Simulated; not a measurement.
# Rh3SiGd, r2SCAN: a self-consistent calculation at fixed positions

Program: an electronic-structure code (development build), plane waves with its own PAW datasets. The cell is a known structure type with other elements put in, then strained and with its atoms displaced. It was generated, and needn't be a real material.

## Input

Lengths are in Å, energies in eV and positions fractional. Keys for the starting density, mixing and convergence are left out.

```yaml
crystal:
  lattice:
    - [4.349711, -0.008287, 0.024286]
    - [-0.008287, 4.385368, -0.023142]
    - [0.024286, -0.023142, 4.408762]
  atoms:
    - { symbol: Rh, position: [0.985516, 0.501712, 0.504744] }
    - { symbol: Rh, position: [0.498241, 0.982433, 0.491268] }
    - { symbol: Rh, position: [0.488614, 0.477986, 0.028194] }
    - { symbol: Si, position: [0.534256, 0.506061, 0.547686] }
    - { symbol: Gd, position: [0.007036, 0.988554, 0.007574] }
kpoints:
  mp_grid: { grid: [4, 4, 4], shift: [0.0, 0.5, 0.0] }
magnetization:
  spin_polarized: false
scf:
  occupations: { method: fermi_dirac }
  lower_state_search: standard
hamiltonian:
  pseudopotentials: { kind: paw }
  xc: r2scan
basis:
  ecutwfc: 500
```

## Result

- Free energy: -29225.4256 eV per cell, -5845.0851 eV per atom (its zero depends on the PAW datasets)
- Energy extrapolated to zero smearing: -29225.2891 eV per cell
- Valence electrons: 73
- k-points at the start of the run: 32
- Spin: not polarised

Electrons near each atom are the smooth valence density's integral over a sphere (radii in Å: Rh 1.40, Si 1.40, Gd 1.40). The spheres may overlap, only waves up to 11 Å⁻¹ are summed, and the values aren't ionic charges.

| Atom | Electrons |
|---|---|
| Rh 1 | 16.63 |
| Rh 2 | 16.54 |
| Rh 3 | 16.53 |
| Si 4 | 5.60 |
| Gd 5 | 15.80 |

Long-wave Fourier components of the smooth valence density, as its integral over the cell times exp(-iG·r), in electrons:

| h k l | d, Å | Re | Im |
|---|---|---|---|
| 0 0 1 | 4.408 | -2.41 | -2.71 |
| 0 1 0 | 4.385 | -2.27 | 0.85 |
| 1 0 0 | 4.349 | -2.26 | 0.03 |
| 0 1 -1 | 3.125 | 1.38 | -2.25 |
| 1 0 1 | 3.113 | 0.74 | -0.46 |
| 1 -1 0 | 3.094 | 0.89 | -2.26 |
| 0 1 1 | 3.093 | 0.97 | -2.03 |
| 1 1 0 | 3.082 | 0.71 | -0.02 |
| 1 0 -1 | 3.079 | 1.27 | -4.42 |
| 1 -1 1 | 2.551 | 35.6 | -3.10 |
| 1 1 1 | 2.527 | 35.5 | 2.58 |
| 1 1 -1 | 2.526 | 34.8 | 5.76 |
| 1 -1 -1 | 2.514 | 35.1 | 0.14 |
| 0 0 2 | 2.204 | 30.2 | -3.16 |

This state isn't known to be the ground state.
